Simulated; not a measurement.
# Ba2Ti2O6, r2SCAN +U: a self-consistent calculation at fixed positions

Program: an electronic-structure code (development build), plane waves with its own PAW datasets. The cell matches entry 1559964 of the Crystallography Open Database, at 1.019 times its volume per atom.

## Input

Lengths are in Å, energies in eV and positions fractional. Keys for the starting density, mixing and convergence are left out.

```yaml
crystal:
  lattice:
    - [4.01593092, 4.01593092, 0.0]
    - [0.0, 4.01593092, 4.04868852]
    - [4.01593092, 0.0, 4.04868852]
  atoms:
    - { symbol: Ba, position: [0.0, 0.0, 0.0] }
    - { symbol: Ba, position: [0.5, 0.5, 0.5] }
    - { symbol: Ti, position: [0.239, 0.261, 0.261] }
    - { symbol: Ti, position: [0.739, 0.761, 0.761] }
    - { symbol: O, position: [0.0105, 0.4895, 0.4895] }
    - { symbol: O, position: [0.5105, 0.9895, 0.9895] }
    - { symbol: O, position: [0.006, 0.994, 0.494] }
    - { symbol: O, position: [0.506, 0.494, 0.994] }
    - { symbol: O, position: [0.006, 0.494, 0.994] }
    - { symbol: O, position: [0.506, 0.994, 0.494] }
kpoints:
  mp_grid: { grid: [4, 4, 4], shift: [0.0, 0.0, 0.0] }
magnetization:
  spin_polarized: false
scf:
  occupations: { method: fermi_dirac }
hamiltonian:
  pseudopotentials: { kind: paw }
  xc: r2scan
  hubbard:
    projectors: all-electron-ortho-atomic
    sites: [{ species: Ti, l: d, u_eff: 2.08 }]
basis:
  ecutwfc: 500
```

## Result

- Free energy: -20364.0368 eV per cell, -2036.4037 eV per atom (its zero depends on the PAW datasets)
- Energy extrapolated to zero smearing: -20364.0368 eV per cell
- Valence electrons: 80
- k-points at the start of the run: 13
- Spin: not polarised

Electrons near each atom are the smooth valence density's integral over a sphere (radii in Å: Ba 1.40, Ti 1.40, O 0.95). The spheres may overlap, only waves up to 11 Å⁻¹ are summed, and the values aren't ionic charges.

| Atom | Electrons |
|---|---|
| Ba 1 | 7.43 |
| Ba 2 | 7.43 |
| Ti 3 | 11.62 |
| Ti 4 | 11.62 |
| O 5 | 5.76 |
| O 6 | 5.76 |
| O 7 | 5.74 |
| O 8 | 5.74 |
| O 9 | 5.74 |
| O 10 | 5.74 |

Eigenvalues of the Hubbard occupation matrices (for one spin):

- Ti 3 3d: 0.17 0.18 0.18 0.28 0.29
- Ti 4 3d: 0.17 0.18 0.18 0.28 0.29

Long-wave Fourier components of the smooth valence density, as its integral over the cell times exp(-iG·r), in electrons:

| h k l | d, Å | Re | Im |
|---|---|---|---|
| 0 1 1 | 4.049 | -16.9 | 2.22 |
| 1 0 1 | 4.016 | -17.0 | 0.00 |
| 1 1 0 | 4.016 | -17.0 | 0.00 |
| 1 0 -1 | 2.851 | 10.9 | 3.10 |
| 1 1 2 | 2.851 | 10.9 | -3.10 |
| 1 2 1 | 2.851 | 10.9 | -3.10 |
| 1 -1 0 | 2.851 | 10.9 | 3.10 |
| 0 1 -1 | 2.840 | 10.9 | 0.00 |
| 2 1 1 | 2.840 | 10.9 | 0.00 |
| 0 0 2 | 2.325 | 14.4 | 3.70 |
| 0 2 0 | 2.325 | 14.4 | 3.70 |
| 2 0 0 | 2.325 | 14.4 | -3.70 |
| 2 2 2 | 2.325 | 14.4 | 3.70 |
| 0 2 2 | 2.024 | 29.5 | 0.93 |

This state isn't known to be the ground state.
